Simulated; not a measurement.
# Rh3B6Dy2, r2SCAN: a self-consistent calculation at fixed positions

Program: an electronic-structure code (development build), plane waves with its own PAW datasets. The cell is a known structure type with other elements put in, then strained and with its atoms displaced. It was generated, and needn't be a real material.

## Input

Lengths are in Å, energies in eV and positions fractional. Keys for the starting density, mixing and convergence are left out.

```yaml
crystal:
  lattice:
    - [4.086645, 4.515077, -0.032122]
    - [3.94679, -4.391104, 0.060041]
    - [-0.012603, 0.03688, -3.634611]
  atoms:
    - { symbol: Rh, position: [0.224751, 0.246685, 0.004671] }
    - { symbol: Rh, position: [0.774617, 0.760352, 0.991768] }
    - { symbol: B, position: [0.389064, 0.089245, 0.506297] }
    - { symbol: B, position: [0.593818, 0.925825, 0.490517] }
    - { symbol: B, position: [0.067785, 0.389131, 0.475751] }
    - { symbol: B, position: [0.921529, 0.61295, 0.514748] }
    - { symbol: B, position: [0.368908, 0.371997, 0.488336] }
    - { symbol: B, position: [0.618198, 0.610878, 0.491483] }
    - { symbol: Dy, position: [0.274045, 0.738395, 0.018557] }
    - { symbol: Dy, position: [0.726523, 0.265122, 0.990745] }
    - { symbol: Rh, position: [0.007636, 0.000706, 0.491054] }
kpoints:
  mp_grid: { grid: [3, 3, 5], shift: [0.0, 0.0, 0.0] }
magnetization:
  spin_polarized: false
scf:
  occupations: { method: fermi_dirac }
  lower_state_search: standard
hamiltonian:
  pseudopotentials: { kind: paw }
  xc: r2scan
basis:
  ecutwfc: 500
```

## Result

- Free energy: -41418.3753 eV per cell, -3765.3068 eV per atom (its zero depends on the PAW datasets)
- Energy extrapolated to zero smearing: -41418.1018 eV per cell
- Valence electrons: 109
- k-points at the start of the run: 23
- Spin: not polarised

Electrons near each atom are the smooth valence density's integral over a sphere (radii in Å: Rh 1.40, B 1.15, Dy 1.40). The spheres may overlap, only waves up to 11 Å⁻¹ are summed, and the values aren't ionic charges.

| Atom | Electrons |
|---|---|
| Rh 1 | 16.88 |
| Rh 2 | 16.74 |
| B 3 | 3.27 |
| B 4 | 3.04 |
| B 5 | 3.18 |
| B 6 | 3.18 |
| B 7 | 3.29 |
| B 8 | 3.04 |
| Dy 9 | 17.92 |
| Dy 10 | 17.91 |
| Rh 11 | 16.61 |

Long-wave Fourier components of the smooth valence density, as its integral over the cell times exp(-iG·r), in electrons:

| h k l | d, Å | Re | Im |
|---|---|---|---|
| 1 0 0 | 6.057 | 11.5 | -0.91 |
| 0 1 0 | 5.872 | 10.3 | -0.43 |
| 1 -1 0 | 4.451 | 10.9 | -0.54 |
| 1 1 0 | 4.015 | 9.93 | -0.66 |
| 0 0 1 | 3.634 | 30.1 | -1.63 |
| 1 0 1 | 3.128 | -12.9 | 0.36 |
| 0 1 -1 | 3.117 | -11.6 | 0.59 |
| 1 0 -1 | 3.105 | -6.30 | 1.13 |
| 0 1 1 | 3.064 | -9.20 | -0.15 |
| 2 0 0 | 3.029 | -31.3 | -0.79 |
| 0 2 0 | 2.936 | -32.7 | 1.26 |
| 1 -1 1 | 2.844 | -12.8 | 1.19 |
| 2 -1 0 | 2.812 | 22.2 | -0.86 |
| 1 -1 -1 | 2.787 | -14.5 | 0.67 |

This state isn't known to be the ground state.
